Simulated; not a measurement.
# O8Cd4Sn2, r2SCAN: a self-consistent calculation at fixed positions

Program: an electronic-structure code (development build), plane waves with its own PAW datasets. The cell is a slab in vacuum. It was generated, and needn't be a real material.

## Input

Lengths are in Å, energies in eV and positions fractional. Keys for the starting density, mixing and convergence are left out.

```yaml
crystal:
  lattice:
    - [3.087757, 0.0, 0.0]
    - [0.111627, -9.605484, 0.0]
    - [0.0, 0.0, 21.9116945]
  atoms:
    - { symbol: O, position: [0.008944, 0.305116, 0.54713265] }
    - { symbol: O, position: [0.002738, 0.687611, 0.61207929] }
    - { symbol: O, position: [0.981001, 0.183722, 0.42608395] }
    - { symbol: O, position: [0.000793, 0.813617, 0.48952887] }
    - { symbol: Cd, position: [0.495927, 0.315122, 0.47116212] }
    - { symbol: Cd, position: [0.49967, 0.681988, 0.44527288] }
    - { symbol: Cd, position: [0.503618, 0.17574, 0.59479889] }
    - { symbol: Cd, position: [0.498448, 0.820176, 0.56701763] }
    - { symbol: Sn, position: [0.997108, 0.997983, 0.45610722] }
    - { symbol: Sn, position: [0.003489, 0.496767, 0.58197941] }
    - { symbol: O, position: [0.501518, 0.049538, 0.51099878] }
    - { symbol: O, position: [0.513282, 0.951496, 0.40929817] }
    - { symbol: O, position: [0.50995, 0.454785, 0.38792071] }
    - { symbol: O, position: [0.501822, 0.550105, 0.52872429] }
kpoints:
  mp_grid: { grid: [6, 2, 1], shift: [0.0, 0.0, 0.0] }
magnetization:
  spin_polarized: false
scf:
  occupations: { method: fermi_dirac }
  lower_state_search: "off"
hamiltonian:
  pseudopotentials: { kind: paw }
  xc: r2scan
efield:
  axis: 3
  dipole_correction: true
basis:
  ecutwfc: 500
```

## Result

- Free energy: -49687.0759 eV per cell, -3549.0768 eV per atom (its zero depends on the PAW datasets)
- Energy extrapolated to zero smearing: -49686.9508 eV per cell
- Valence electrons: 156
- k-points at the start of the run: 8
- Spin: not polarised

Electrons near each atom are the smooth valence density's integral over a sphere (radii in Å: O 0.95, Cd 1.40, Sn 1.40). The spheres may overlap, only waves up to 11 Å⁻¹ are summed, and the values aren't ionic charges.

| Atom | Electrons |
|---|---|
| O 1 | 5.74 |
| O 2 | 5.68 |
| O 3 | 5.67 |
| O 4 | 5.82 |
| Cd 5 | 18.79 |
| Cd 6 | 18.65 |
| Cd 7 | 18.73 |
| Cd 8 | 18.71 |
| Sn 9 | 13.65 |
| Sn 10 | 12.83 |
| O 11 | 5.80 |
| O 12 | 5.82 |
| O 13 | 5.27 |
| O 14 | 5.81 |

Long-wave Fourier components of the smooth valence density, as its integral over the cell times exp(-iG·r), in electrons:

| h k l | d, Å | Re | Im |
|---|---|---|---|
| 0 0 1 | 21.912 | -141 | 8.80 |
| 0 0 2 | 10.956 | 101 | -12.8 |
| 0 1 0 | 9.605 | 1.66 | 0.03 |
| 0 1 1 | 8.797 | -1.30 | -1.39 |
| 0 1 -1 | 8.797 | -3.01 | 0.72 |
| 0 0 3 | 7.304 | -49.5 | 9.62 |
| 0 1 2 | 7.223 | 1.78 | 3.31 |
| 0 1 -2 | 7.223 | 4.53 | -1.38 |
| 0 1 3 | 5.814 | -2.36 | -5.03 |
| 0 1 -3 | 5.814 | -4.83 | 2.55 |
| 0 0 4 | 5.478 | 2.85 | -0.02 |
| 0 2 0 | 4.803 | -19.2 | -1.15 |
| 0 1 4 | 4.758 | 2.50 | 5.39 |
| 0 1 -4 | 4.758 | 2.83 | -4.53 |

This state isn't known to be the ground state.
